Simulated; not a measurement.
# MnTi3O12Ba4, PBE +U: a self-consistent calculation at fixed positions

Program: an electronic-structure code (development build), plane waves with its own PAW datasets. The cell is a crystal's, with a point defect. It was generated, and needn't be a real material.

## Input

Lengths are in Å, energies in eV and positions fractional. Keys for the starting density, mixing and convergence are left out.

```yaml
crystal:
  lattice:
    - [3.97580246, 3.97580246, 0.0]
    - [-3.97580246, 3.97580246, 0.0]
    - [0.0, 0.0, 7.95160491]
  atoms:
    - { symbol: Mn, position: [0.0, 0.0, 0.0], spin: 3.0 }
    - { symbol: Ti, position: [0.0, 0.0, 0.5] }
    - { symbol: Ti, position: [0.5, 0.5, 0.0] }
    - { symbol: Ti, position: [0.5, 0.5, 0.5] }
    - { symbol: O, position: [0.25, 0.75, 0.0] }
    - { symbol: O, position: [0.25, 0.75, 0.5] }
    - { symbol: O, position: [0.75, 0.25, 0.0] }
    - { symbol: O, position: [0.75, 0.25, 0.5] }
    - { symbol: O, position: [0.25, 0.25, 0.0] }
    - { symbol: O, position: [0.25, 0.25, 0.5] }
    - { symbol: O, position: [0.75, 0.75, 0.0] }
    - { symbol: O, position: [0.75, 0.75, 0.5] }
    - { symbol: O, position: [0.0, 0.0, 0.25] }
    - { symbol: O, position: [0.0, 0.0, 0.75] }
    - { symbol: O, position: [0.5, 0.5, 0.25] }
    - { symbol: O, position: [0.5, 0.5, 0.75] }
    - { symbol: Ba, position: [0.5, 0.0, 0.25] }
    - { symbol: Ba, position: [0.5, 0.0, 0.75] }
    - { symbol: Ba, position: [0.0, 0.5, 0.25] }
    - { symbol: Ba, position: [0.0, 0.5, 0.75] }
kpoints:
  mp_grid: { grid: [3, 3, 3], shift: [0.5, 0.5, 0.5] }
magnetization:
  spin_polarized: true
scf:
  occupations: { method: fermi_dirac, width: 0.0174 }
hamiltonian:
  pseudopotentials: { kind: paw }
  xc: pbe
  hubbard:
    projectors: all-electron-ortho-atomic
    sites: [{ species: Mn, l: d, u_eff: 4.64 }]
basis:
  ecutwfc: 420
```

## Result

- Free energy: -42029.7749 eV per cell, -2101.4887 eV per atom (its zero depends on the PAW datasets)
- Energy extrapolated to zero smearing: -42029.7749 eV per cell
- Valence electrons: 163
- k-points at the start of the run: 6
- Spin: collinear
- Total spin moment of the cell: about 3.0 μB

Electrons near each atom are the smooth valence density's integral over a sphere (radii in Å: Mn 1.40, Ti 1.40, O 0.95, Ba 1.40). The spheres may overlap, only waves up to 11 Å⁻¹ are summed, and the values aren't ionic charges. The spin moments are the program's own, from other spheres that don't overlap.

| Atom | Electrons | Spin moment, μB |
|---|---|---|
| Mn 1 | 14.99 | 2.93 |
| Ti 2 | 11.77 | 0.00 |
| Ti 3 | 11.77 | 0.00 |
| Ti 4 | 11.79 | 0.01 |
| O 5 | 5.68 | -0.06 |
| O 6 | 5.72 | 0.00 |
| O 7 | 5.68 | -0.06 |
| O 8 | 5.72 | 0.00 |
| O 9 | 5.68 | -0.06 |
| O 10 | 5.72 | 0.00 |
| O 11 | 5.68 | -0.06 |
| O 12 | 5.72 | 0.00 |
| O 13 | 5.68 | -0.06 |
| O 14 | 5.68 | -0.06 |
| O 15 | 5.72 | 0.00 |
| O 16 | 5.72 | 0.00 |
| Ba 17 | 7.47 | 0.00 |
| Ba 18 | 7.47 | 0.00 |
| Ba 19 | 7.47 | 0.00 |
| Ba 20 | 7.47 | 0.00 |

Eigenvalues of the Hubbard occupation matrices (spin up; spin down):

- Mn 1 3d: 0.57 0.58 0.99 0.99 0.99; 0.11 0.11 0.11 0.27 0.27

Long-wave Fourier components of the smooth valence density, as its integral over the cell times exp(-iG·r), in electrons:

| h k l | d, Å | Re | Im |
|---|---|---|---|
| 0 0 1 | 7.952 | 3.03 | 0.00 |
| 0 1 0 | 5.623 | 3.05 | 0.00 |
| 1 0 0 | 5.623 | 3.05 | 0.00 |
| 0 1 1 | 4.591 | 3.07 | 0.00 |
| 0 1 -1 | 4.591 | 3.07 | 0.00 |
| 1 0 1 | 4.591 | 3.07 | 0.00 |
| 1 0 -1 | 4.591 | 3.07 | 0.00 |
| 1 1 0 | 3.976 | 37.0 | 0.00 |
| 1 -1 0 | 3.976 | 37.0 | 0.00 |
| 0 0 2 | 3.976 | 37.1 | 0.00 |
| 1 1 1 | 3.556 | 3.01 | 0.00 |
| 1 1 -1 | 3.556 | 3.01 | 0.00 |
| 1 -1 1 | 3.556 | 3.01 | 0.00 |
| 1 -1 -1 | 3.556 | 3.01 | 0.00 |

This state isn't known to be the ground state.
